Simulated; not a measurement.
# Tl2Ga3, r2SCAN: a self-consistent calculation at fixed positions

Program: an electronic-structure code (development build), plane waves with its own PAW datasets. The cell is a known structure type with other elements put in, then strained and with its atoms displaced. It was generated, and needn't be a real material.

## Input

Lengths are in Å, energies in eV and positions fractional. Keys for the starting density, mixing and convergence are left out.

```yaml
crystal:
  lattice:
    - [-0.058976, 4.593997, 0.004376]
    - [4.50715, -0.058976, 0.000981]
    - [2.222891, 2.262174, -5.534074]
  atoms:
    - { symbol: Tl, position: [0.132144, 0.089887, 0.724069] }
    - { symbol: Tl, position: [0.50587, 0.514961, 0.971059] }
    - { symbol: Ga, position: [0.914316, 0.415862, 0.231988] }
    - { symbol: Ga, position: [0.407221, 0.857491, 0.231196] }
    - { symbol: Ga, position: [0.734074, 0.802508, 0.475973] }
kpoints:
  mp_grid: { grid: [4, 4, 3], shift: [0.5, 0.0, 0.5] }
magnetization:
  spin_polarized: false
scf:
  occupations: { method: fermi_dirac, width: 0.1016 }
  lower_state_search: "off"
hamiltonian:
  pseudopotentials: { kind: paw }
  xc: r2scan
basis:
  ecutwfc: 500
```

## Result

- Free energy: -34286.8775 eV per cell, -6857.3755 eV per atom (its zero depends on the PAW datasets)
- Energy extrapolated to zero smearing: -34286.8371 eV per cell
- Valence electrons: 65
- k-points at the start of the run: 24
- Spin: not polarised

Electrons near each atom are the smooth valence density's integral over a sphere (radii in Å: Tl 1.40, Ga 1.40). The spheres may overlap, only waves up to 11 Å⁻¹ are summed, and the values aren't ionic charges.

| Atom | Electrons |
|---|---|
| Tl 1 | 11.23 |
| Tl 2 | 11.52 |
| Ga 3 | 11.99 |
| Ga 4 | 11.99 |
| Ga 5 | 12.03 |

Long-wave Fourier components of the smooth valence density, as its integral over the cell times exp(-iG·r), in electrons:

| h k l | d, Å | Re | Im |
|---|---|---|---|
| 0 0 1 | 5.537 | -0.03 | -12.2 |
| 1 0 0 | 4.245 | -3.85 | 3.73 |
| 1 0 1 | 4.239 | -1.22 | -4.73 |
| 0 1 0 | 4.174 | -0.51 | 8.87 |
| 0 1 1 | 4.173 | -4.80 | 0.02 |
| 1 -1 0 | 3.259 | 4.86 | 5.24 |
| 1 1 1 | 3.176 | 5.54 | 5.39 |
| 1 0 -1 | 2.880 | -12.1 | -10.9 |
| 1 0 2 | 2.874 | -15.9 | 9.55 |
| 0 1 -1 | 2.856 | -17.4 | -12.7 |
| 0 1 2 | 2.855 | -9.74 | 6.73 |
| 1 -1 -1 | 2.810 | -9.27 | -25.7 |
| 1 -1 1 | 2.807 | 0.21 | 20.3 |
| 0 0 2 | 2.768 | -8.69 | -1.16 |

This state isn't known to be the ground state.
